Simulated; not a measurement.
# S8H6Sr2, r2SCAN: a self-consistent calculation at fixed positions

Program: an electronic-structure code (development build), plane waves with its own PAW datasets. The cell is a known structure type with other elements put in, at an estimated volume. It was generated, and needn't be a real material.

## Input

Lengths are in Å, energies in eV and positions fractional. Keys for the starting density, mixing and convergence are left out.

```yaml
crystal:
  lattice:
    - [5.3784, 0.0, 0.0]
    - [-2.6892, 4.657832, 0.0]
    - [0.0, 0.0, 10.449971]
  atoms:
    - { symbol: S, position: [0.66667, 0.33333, 0.25] }
    - { symbol: S, position: [0.33333, 0.66667, 0.75] }
    - { symbol: H, position: [0.0, 0.0, 0.0] }
    - { symbol: H, position: [0.0, 0.0, 0.5] }
    - { symbol: S, position: [0.66629, 0.0, 0.0] }
    - { symbol: S, position: [0.33371, 0.33371, 0.5] }
    - { symbol: S, position: [0.0, 0.66629, 0.0] }
    - { symbol: S, position: [0.66629, 0.0, 0.5] }
    - { symbol: S, position: [0.33371, 0.33371, 0.0] }
    - { symbol: S, position: [0.0, 0.66629, 0.5] }
    - { symbol: Sr, position: [0.33333, 0.66667, 0.25] }
    - { symbol: Sr, position: [0.66667, 0.33333, 0.75] }
    - { symbol: H, position: [0.33333, 0.66667, 0.57075] }
    - { symbol: H, position: [0.33334, 0.66667, 0.92925] }
    - { symbol: H, position: [0.66667, 0.33333, 0.07075] }
    - { symbol: H, position: [0.66667, 0.33334, 0.42925] }
kpoints:
  mp_grid: { grid: [4, 4, 2], shift: [0.0, 0.0, 0.5] }
magnetization:
  spin_polarized: false
scf:
  occupations: { method: cold, width: 0.0463 }
  lower_state_search: "off"
hamiltonian:
  pseudopotentials: { kind: paw }
  xc: r2scan
basis:
  ecutwfc: 500
```

## Result

- Free energy: -14451.1960 eV per cell, -903.1997 eV per atom (its zero depends on the PAW datasets)
- Energy extrapolated to zero smearing: -14451.1967 eV per cell
- Valence electrons: 74
- k-points at the start of the run: 4
- Spin: not polarised

Electrons near each atom are the smooth valence density's integral over a sphere (radii in Å: S 1.32, H 0.66, Sr 1.40). The spheres may overlap, only waves up to 11 Å⁻¹ are summed, and the values aren't ionic charges.

| Atom | Electrons |
|---|---|
| S 1 | 5.21 |
| S 2 | 5.21 |
| H 3 | 0.57 |
| H 4 | 0.57 |
| S 5 | 5.17 |
| S 6 | 5.17 |
| S 7 | 5.17 |
| S 8 | 5.17 |
| S 9 | 5.17 |
| S 10 | 5.17 |
| Sr 11 | 7.97 |
| Sr 12 | 7.97 |
| H 13 | 0.53 |
| H 14 | 0.53 |
| H 15 | 0.53 |
| H 16 | 0.53 |

Long-wave Fourier components of the smooth valence density, as its integral over the cell times exp(-iG·r), in electrons:

| h k l | d, Å | Re | Im |
|---|---|---|---|
| 0 0 2 | 5.225 | 7.25 | 0.00 |
| 1 0 0 | 4.658 | -11.2 | 0.00 |
| 1 -1 0 | 4.658 | -11.2 | 0.00 |
| 0 1 0 | 4.658 | -11.2 | 0.00 |
| 1 0 1 | 4.254 | -3.00 | 0.00 |
| 1 0 -1 | 4.254 | 3.00 | 0.00 |
| 1 -1 1 | 4.254 | 3.00 | 0.00 |
| 1 -1 -1 | 4.254 | -3.00 | 0.00 |
| 0 1 1 | 4.254 | 3.00 | 0.00 |
| 0 1 -1 | 4.254 | -3.00 | 0.00 |
| 1 0 2 | 3.477 | 9.17 | 0.00 |
| 1 0 -2 | 3.477 | 9.17 | 0.00 |
| 1 -1 2 | 3.477 | 9.17 | 0.00 |
| 1 -1 -2 | 3.477 | 9.17 | 0.00 |

This state isn't known to be the ground state.
